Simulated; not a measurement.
# Ca2Pd2O6, r2SCAN: a self-consistent calculation at fixed positions

Program: an electronic-structure code (development build), plane waves with its own PAW datasets. The cell is a known structure type with other elements put in, at an estimated volume. It was generated, and needn't be a real material.

## Input

Lengths are in Å, energies in eV and positions fractional. Keys for the starting density, mixing and convergence are left out.

```yaml
crystal:
  lattice:
    - [3.19117, 0.0, 0.0]
    - [1.595585, -5.027561, 0.0]
    - [0.0, 0.0, -7.426591]
  atoms:
    - { symbol: Ca, position: [0.25034, 0.49932, 0.75] }
    - { symbol: Ca, position: [0.74966, 0.50068, 0.25] }
    - { symbol: Pd, position: [0.0, 0.0, 0.0] }
    - { symbol: Pd, position: [0.0, 0.0, 0.5] }
    - { symbol: O, position: [0.92551, 0.14898, 0.75] }
    - { symbol: O, position: [0.07449, 0.85102, 0.25] }
    - { symbol: O, position: [0.62667, 0.74666, 0.94975] }
    - { symbol: O, position: [0.37333, 0.25334, 0.44975] }
    - { symbol: O, position: [0.37333, 0.25334, 0.05025] }
    - { symbol: O, position: [0.62667, 0.74666, 0.55025] }
kpoints:
  mp_grid: { grid: [6, 4, 3], shift: [0.5, 0.0, 0.0] }
magnetization:
  spin_polarized: false
scf:
  occupations: { method: fermi_dirac, width: 0.0311 }
  lower_state_search: "off"
hamiltonian:
  pseudopotentials: { kind: paw }
  xc: r2scan
basis:
  ecutwfc: 500
```

## Result

- Free energy: -21027.2850 eV per cell, -2102.7285 eV per atom (its zero depends on the PAW datasets)
- Energy extrapolated to zero smearing: -21027.2850 eV per cell
- Valence electrons: 92
- k-points at the start of the run: 24
- Spin: not polarised

Electrons near each atom are the smooth valence density's integral over a sphere (radii in Å: Ca 1.40, Pd 1.40, O 0.95). The spheres may overlap, only waves up to 11 Å⁻¹ are summed, and the values aren't ionic charges.

| Atom | Electrons |
|---|---|
| Ca 1 | 8.51 |
| Ca 2 | 8.51 |
| Pd 3 | 17.60 |
| Pd 4 | 17.60 |
| O 5 | 5.68 |
| O 6 | 5.68 |
| O 7 | 5.62 |
| O 8 | 5.62 |
| O 9 | 5.62 |
| O 10 | 5.62 |

Long-wave Fourier components of the smooth valence density, as the integral over the cell of the density times exp(-iG·r), in electrons:

| h k l | d, Å | Re | Im |
|---|---|---|---|
| 0 1 0 | 5.028 | 20.6 | 0.00 |
| 0 1 1 | 4.163 | 2.07 | 0.00 |
| 0 1 -1 | 4.163 | -2.07 | 0.00 |
| 0 0 2 | 3.713 | 19.0 | 0.00 |
| 1 0 0 | 3.042 | 18.3 | 0.00 |
| 1 1 0 | 3.042 | 18.3 | 0.00 |
| 0 1 2 | 2.987 | 28.2 | 0.00 |
| 0 1 -2 | 2.987 | 28.2 | 0.00 |
| 1 0 1 | 2.815 | 2.96 | 0.00 |
| 1 0 -1 | 2.815 | -2.96 | 0.00 |
| 1 1 1 | 2.815 | -2.96 | 0.00 |
| 1 1 -1 | 2.815 | 2.96 | 0.00 |
| 0 2 0 | 2.514 | 11.0 | 0.00 |
| 0 2 1 | 2.381 | 7.17 | 0.00 |

This state isn't known to be the ground state.
